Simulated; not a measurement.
# N4Li4H8, a composed functional: a self-consistent calculation at fixed positions

Program: an electronic-structure code (development build), plane waves with its own PAW datasets. The cell is strained, with displaced atoms. It was generated, and needn't be a real material.

## Input

Lengths are in Å, energies in eV and positions fractional. Keys for the starting density, mixing and convergence are left out.

```yaml
crystal:
  lattice:
    - [0.107811, 5.047381, -0.034164]
    - [4.961504, 0.107811, 0.011449]
    - [2.523049, 2.612234, -5.189611]
  atoms:
    - { symbol: "N", position: [0.637023, 0.658433, 0.226665] }
    - { symbol: "N", position: [0.343001, 0.861261, 0.77541] }
    - { symbol: "N", position: [0.131774, 0.117, 0.230635] }
    - { symbol: "N", position: [0.875113, 0.360055, 0.778328] }
    - { symbol: Li, position: [0.499455, 0.0013, 0.995121] }
    - { symbol: Li, position: [0.996518, 0.501342, 0.003159] }
    - { symbol: H, position: [0.510171, 0.486167, 0.235101] }
    - { symbol: H, position: [0.511355, 0.749961, 0.763831] }
    - { symbol: H, position: [0.244057, 0.270674, 0.244369] }
    - { symbol: H, position: [0.723817, 0.488094, 0.763577] }
    - { symbol: H, position: [0.622219, 0.56461, 0.412684] }
    - { symbol: H, position: [0.437037, 0.035758, 0.586043] }
    - { symbol: H, position: [0.961436, 0.029731, 0.411636] }
    - { symbol: H, position: [0.977263, 0.378218, 0.587175] }
    - { symbol: Li, position: [0.001456, 0.000439, 0.996826] }
    - { symbol: Li, position: [0.247276, 0.749227, 0.502944] }
kpoints:
  mp_grid: { grid: [4, 4, 4], shift: [0.0, 0.0, 0.0] }
magnetization:
  spin_polarized: false
scf:
  occupations: { method: cold, width: 0.0123 }
  lower_state_search: "off"
hamiltonian:
  pseudopotentials: { kind: paw }
  xc: { exchange: b88, correlation: pbe }
basis:
  ecutwfc: 420
```

## Result

- Free energy: -2494.8194 eV per cell, -155.9262 eV per atom (its zero depends on the PAW datasets)
- Energy extrapolated to zero smearing: -2494.8194 eV per cell
- Valence electrons: 40
- k-points at the start of the run: 36
- Spin: not polarised

Electrons near each atom are the smooth valence density's integral over a sphere (radii in Å: N 1.02, Li 1.40, H 0.66). The spheres may overlap, only waves up to 11 Å⁻¹ are summed, and the values aren't ionic charges.

| Atom | Electrons |
|---|---|
| N 1 | 5.21 |
| N 2 | 5.28 |
| N 3 | 5.28 |
| N 4 | 5.27 |
| Li 5 | 3.22 |
| Li 6 | 3.22 |
| H 7 | 0.91 |
| H 8 | 1.05 |
| H 9 | 0.98 |
| H 10 | 1.05 |
| H 11 | 0.93 |
| H 12 | 0.90 |
| H 13 | 0.98 |
| H 14 | 0.90 |
| Li 15 | 3.37 |
| Li 16 | 3.03 |

Long-wave Fourier components of the smooth valence density, as its integral over the cell times exp(-iG·r), in electrons:

| h k l | d, Å | Re | Im |
|---|---|---|---|
| 0 0 1 | 5.178 | 5.26 | 0.05 |
| 1 0 1 | 4.559 | 1.79 | 2.27 |
| 1 0 0 | 4.510 | 1.89 | -2.16 |
| 0 1 0 | 4.481 | 1.93 | 2.37 |
| 0 1 1 | 4.463 | 1.69 | -2.25 |
| 1 1 1 | 3.615 | -2.81 | 0.19 |
| 1 -1 0 | 3.462 | -2.87 | 0.01 |
| 1 1 2 | 2.972 | 0.11 | 16.0 |
| 1 1 0 | 2.955 | 0.33 | -15.9 |
| 1 -1 1 | 2.895 | -0.04 | -15.7 |
| 1 0 2 | 2.867 | 2.01 | -0.96 |
| 1 -1 -1 | 2.861 | -0.50 | 15.4 |
| 0 1 -1 | 2.840 | 1.93 | -0.96 |
| 1 0 -1 | 2.831 | 1.95 | 1.39 |

This state isn't known to be the ground state.
